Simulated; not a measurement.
# YC5H15, r2SCAN: a self-consistent calculation at fixed positions

Program: an electronic-structure code (development build), plane waves with its own PAW datasets. The system is an isolated atom, molecule or cluster in a periodic box.

## Input

Lengths are in Å, energies in eV and positions fractional. Keys for the starting density, mixing and convergence are left out.

```yaml
crystal:
  lattice:
    - [16.956233, 0.0, 0.0]
    - [0.0, 16.956233, 0.0]
    - [0.0, 0.0, 16.956233]
  atoms:
    - { symbol: "Y", position: [0.5, 0.5, 0.5] }
    - { symbol: C, position: [0.6629409, 0.5, 0.5] }
    - { symbol: H, position: [0.684154339, 0.5, 0.560682065] }
    - { symbol: H, position: [0.684154339, 0.44744779, 0.469658967] }
    - { symbol: H, position: [0.684154339, 0.55255221, 0.469658967] }
    - { symbol: C, position: [0.41852955, 0.641110959, 0.5] }
    - { symbol: H, position: [0.407922831, 0.659482336, 0.560682065] }
    - { symbol: H, position: [0.45343438, 0.685758441, 0.469658967] }
    - { symbol: H, position: [0.362411282, 0.633206231, 0.469658967] }
    - { symbol: C, position: [0.41852955, 0.358889041, 0.5] }
    - { symbol: H, position: [0.407922831, 0.340517664, 0.560682065] }
    - { symbol: H, position: [0.362411282, 0.366793769, 0.469658967] }
    - { symbol: H, position: [0.45343438, 0.314241559, 0.469658967] }
    - { symbol: C, position: [0.5, 0.5, 0.6629409] }
    - { symbol: H, position: [0.5, 0.560682065, 0.684154339] }
    - { symbol: H, position: [0.44744779, 0.469658967, 0.684154339] }
    - { symbol: H, position: [0.55255221, 0.469658967, 0.684154339] }
    - { symbol: C, position: [0.5, 0.5, 0.3370591] }
    - { symbol: H, position: [0.5, 0.560682065, 0.315845661] }
    - { symbol: H, position: [0.55255221, 0.469658967, 0.315845661] }
    - { symbol: H, position: [0.44744779, 0.469658967, 0.315845661] }
kpoints:
  mp_grid: { grid: [1, 1, 1], shift: [0.0, 0.0, 0.0] }
magnetization:
  spin_polarized: false
scf:
  occupations: { method: fermi_dirac }
  lower_state_search: "off"
hamiltonian:
  pseudopotentials: { kind: paw }
  xc: r2scan
basis:
  ecutwfc: 500
```

## Result

- Free energy: -5354.8023 eV per cell, -254.9906 eV per atom (its zero depends on the PAW datasets)
- Energy extrapolated to zero smearing: -5354.6124 eV per cell
- Valence electrons: 46
- k-points at the start of the run: 1
- Spin: not polarised

Electrons near each atom are the smooth valence density's integral over a sphere (radii in Å: Y 1.40, C 1.06, H 0.66). The spheres may overlap, only waves up to 11 Å⁻¹ are summed, and the values aren't ionic charges.

| Atom | Electrons |
|---|---|
| Y 1 | 8.60 |
| C 2 | 4.29 |
| H 3 | 0.87 |
| H 4 | 0.87 |
| H 5 | 0.87 |
| C 6 | 4.29 |
| H 7 | 0.87 |
| H 8 | 0.87 |
| H 9 | 0.87 |
| C 10 | 4.29 |
| H 11 | 0.87 |
| H 12 | 0.87 |
| H 13 | 0.87 |
| C 14 | 4.28 |
| H 15 | 0.87 |
| H 16 | 0.87 |
| H 17 | 0.87 |
| C 18 | 4.28 |
| H 19 | 0.87 |
| H 20 | 0.87 |
| H 21 | 0.87 |

Long-wave Fourier components of the smooth valence density, as its integral over the cell times exp(-iG·r), in electrons:

| h k l | d, Å | Re | Im |
|---|---|---|---|
| 0 0 1 | 16.956 | -37.5 | -0.02 |
| 0 1 0 | 16.956 | -39.1 | -0.01 |
| 1 0 0 | 16.956 | -39.1 | -0.95 |
| 0 1 1 | 11.990 | 31.1 | 0.00 |
| 0 1 -1 | 11.990 | 31.1 | 0.01 |
| 1 0 1 | 11.990 | 31.1 | 0.91 |
| 1 0 -1 | 11.990 | 31.1 | 0.93 |
| 1 1 0 | 11.990 | 33.3 | -1.76 |
| 1 -1 0 | 11.990 | 33.3 | -1.71 |
| 1 1 1 | 9.790 | -25.7 | 1.72 |
| 1 1 -1 | 9.790 | -25.7 | 1.66 |
| 1 -1 1 | 9.790 | -25.7 | 1.70 |
| 1 -1 -1 | 9.790 | -25.7 | 1.64 |
| 0 0 2 | 8.478 | 21.1 | 0.13 |

This state isn't known to be the ground state.
